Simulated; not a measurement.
# Ni6Ti6, PBE: a self-consistent calculation at fixed positions

Program: an electronic-structure code (development build), plane waves with its own PAW datasets. The cell is a slab in vacuum. It was generated, and needn't be a real material.

## Input

Lengths are in Å, energies in eV and positions fractional. Keys for the starting density, mixing and convergence are left out.

```yaml
crystal:
  lattice:
    - [2.88715, 0.0, 0.0]
    - [0.572994, -6.078829, 0.0]
    - [0.0, 0.0, 24.96989459]
  atoms:
    - { symbol: Ni, position: [0.017318, 0.398882, 0.34040993], spin: 2.0 }
    - { symbol: Ni, position: [0.910568, 0.835605, 0.46340563], spin: 2.0 }
    - { symbol: Ni, position: [0.801324, 0.300925, 0.58245962], spin: 2.0 }
    - { symbol: Ni, position: [0.947149, 0.837344, 0.35776619], spin: 2.0 }
    - { symbol: Ni, position: [0.868369, 0.287077, 0.48538574], spin: 2.0 }
    - { symbol: Ni, position: [0.683356, 0.725773, 0.60864023], spin: 2.0 }
    - { symbol: Ti, position: [0.303939, 0.1213, 0.4082852], spin: 1.0 }
    - { symbol: Ti, position: [0.24055, 0.560864, 0.53558388], spin: 1.0 }
    - { symbol: Ti, position: [0.121997, 0.001606, 0.65222872], spin: 1.0 }
    - { symbol: Ti, position: [0.480284, 0.580703, 0.41838781], spin: 1.0 }
    - { symbol: Ti, position: [0.450202, 0.001153, 0.53757793], spin: 1.0 }
    - { symbol: Ti, position: [0.289514, 0.462593, 0.65959007], spin: 1.0 }
kpoints:
  mp_grid: { grid: [6, 3, 1], shift: [0.0, 0.5, 0.0] }
magnetization:
  spin_polarized: true
scf:
  occupations: { method: fermi_dirac, width: 0.0289 }
hamiltonian:
  pseudopotentials: { kind: paw }
  xc: pbe
efield:
  axis: 3
  dipole_correction: true
  amplitude: -0.145
basis:
  ecutwfc: 420
```

## Result

- Free energy: -50035.2976 eV per cell, -4169.6081 eV per atom (its zero depends on the PAW datasets)
- Energy extrapolated to zero smearing: -50035.2752 eV per cell
- Valence electrons: 180
- k-points at the start of the run: 10
- Spin: collinear
- Total spin moment of the cell: about 2.4 μB

Electrons near each atom are the smooth valence density's integral over a sphere (radii in Å: Ni 1.38, Ti 1.40). The spheres may overlap, only waves up to 11 Å⁻¹ are summed, and the values aren't ionic charges. The spin moments are the program's own, from other spheres that don't overlap.

| Atom | Electrons | Spin moment, μB |
|---|---|---|
| Ni 1 | 17.29 | 0.00 |
| Ni 2 | 17.97 | 0.00 |
| Ni 3 | 17.99 | 0.06 |
| Ni 4 | 17.45 | 0.00 |
| Ni 5 | 17.90 | -0.02 |
| Ni 6 | 18.03 | 0.07 |
| Ti 7 | 10.99 | 0.00 |
| Ti 8 | 11.22 | 0.00 |
| Ti 9 | 10.83 | 0.67 |
| Ti 10 | 11.09 | 0.01 |
| Ti 11 | 11.10 | -0.01 |
| Ti 12 | 10.87 | 0.66 |

Long-wave Fourier components of the smooth valence density, as its integral over the cell times exp(-iG·r), in electrons:

| h k l | d, Å | Re | Im |
|---|---|---|---|
| 0 0 1 | 24.970 | -142 | -1.75 |
| 0 0 2 | 12.485 | 57.3 | 0.62 |
| 0 0 3 | 8.323 | 16.1 | 3.53 |
| 0 0 4 | 6.242 | -37.8 | -6.88 |
| 0 1 0 | 6.079 | -8.29 | 2.25 |
| 0 1 1 | 5.906 | 5.98 | -1.76 |
| 0 1 -1 | 5.906 | 2.34 | -0.49 |
| 0 1 2 | 5.465 | -0.17 | 1.71 |
| 0 1 -2 | 5.465 | 8.16 | -6.87 |
| 0 0 5 | 4.994 | 13.7 | 4.12 |
| 0 1 3 | 4.909 | -1.32 | -1.35 |
| 0 1 -3 | 4.909 | -14.8 | 18.3 |
| 0 1 4 | 4.355 | -3.72 | -0.94 |
| 0 1 -4 | 4.355 | 13.3 | -25.9 |

This state isn't known to be the ground state.
